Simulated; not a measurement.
# BiHgCs2Br6, r2SCAN: a self-consistent calculation at fixed positions

Program: an electronic-structure code (development build), plane waves with its own PAW datasets. The cell is a known structure type with other elements put in, at an estimated volume. It was generated, and needn't be a real material.

## Input

Lengths are in Å, energies in eV and positions fractional. Keys for the starting density, mixing and convergence are left out.

```yaml
crystal:
  lattice:
    - [0.0, 5.728788, 5.728788]
    - [5.728788, 0.0, 5.728788]
    - [5.728788, 5.728788, 0.0]
  atoms:
    - { symbol: Bi, position: [0.0, 0.0, 0.0] }
    - { symbol: Hg, position: [0.5, 0.5, 0.5] }
    - { symbol: Cs, position: [0.25, 0.25, 0.25] }
    - { symbol: Cs, position: [0.75, 0.75, 0.75] }
    - { symbol: Br, position: [0.25055, 0.74945, 0.25055] }
    - { symbol: Br, position: [0.25055, 0.74945, 0.74945] }
    - { symbol: Br, position: [0.74945, 0.25055, 0.74945] }
    - { symbol: Br, position: [0.74945, 0.25055, 0.25055] }
    - { symbol: Br, position: [0.25055, 0.25055, 0.74945] }
    - { symbol: Br, position: [0.74945, 0.74945, 0.25055] }
kpoints:
  mp_grid: { grid: [3, 3, 3], shift: [0.0, 0.0, 0.0] }
magnetization:
  spin_polarized: false
scf:
  occupations: { method: methfessel_paxton, width: 0.277 }
  lower_state_search: "off"
hamiltonian:
  pseudopotentials: { kind: paw }
  xc: r2scan
basis:
  ecutwfc: 500
```

## Result

- Free energy: -54380.3067 eV per cell, -5438.0307 eV per atom (its zero depends on the PAW datasets)
- Energy extrapolated to zero smearing: -54380.3005 eV per cell
- Valence electrons: 95
- k-points at the start of the run: 4
- Spin: not polarised

Electrons near each atom are the smooth valence density's integral over a sphere (radii in Å: Bi 1.40, Hg 1.40, Cs 1.40, Br 1.40). The spheres may overlap, only waves up to 11 Å⁻¹ are summed, and the values aren't ionic charges.

| Atom | Electrons |
|---|---|
| Bi 1 | 12.60 |
| Hg 2 | 18.49 |
| Cs 3 | 6.67 |
| Cs 4 | 6.67 |
| Br 5 | 6.08 |
| Br 6 | 6.08 |
| Br 7 | 6.08 |
| Br 8 | 6.08 |
| Br 9 | 6.08 |
| Br 10 | 6.08 |

Long-wave Fourier components of the smooth valence density, as its integral over the cell times exp(-iG·r), in electrons:

| h k l | d, Å | Re | Im |
|---|---|---|---|
| 0 0 1 | 6.615 | -5.35 | 0.00 |
| 0 1 0 | 6.615 | -5.35 | 0.00 |
| 1 0 0 | 6.615 | -5.35 | 0.00 |
| 1 1 1 | 6.615 | -5.35 | 0.00 |
| 0 1 1 | 5.729 | 27.8 | 0.00 |
| 1 0 1 | 5.729 | 27.8 | 0.00 |
| 1 1 0 | 5.729 | 27.8 | 0.00 |
| 0 1 -1 | 4.051 | 25.8 | 0.00 |
| 1 0 -1 | 4.051 | 25.8 | 0.00 |
| 1 1 2 | 4.051 | 25.8 | 0.00 |
| 1 2 1 | 4.051 | 25.8 | 0.00 |
| 1 -1 0 | 4.051 | 25.8 | 0.00 |
| 2 1 1 | 4.051 | 25.8 | 0.00 |
| 0 1 2 | 3.455 | -4.92 | 0.00 |

This state isn't known to be the ground state.
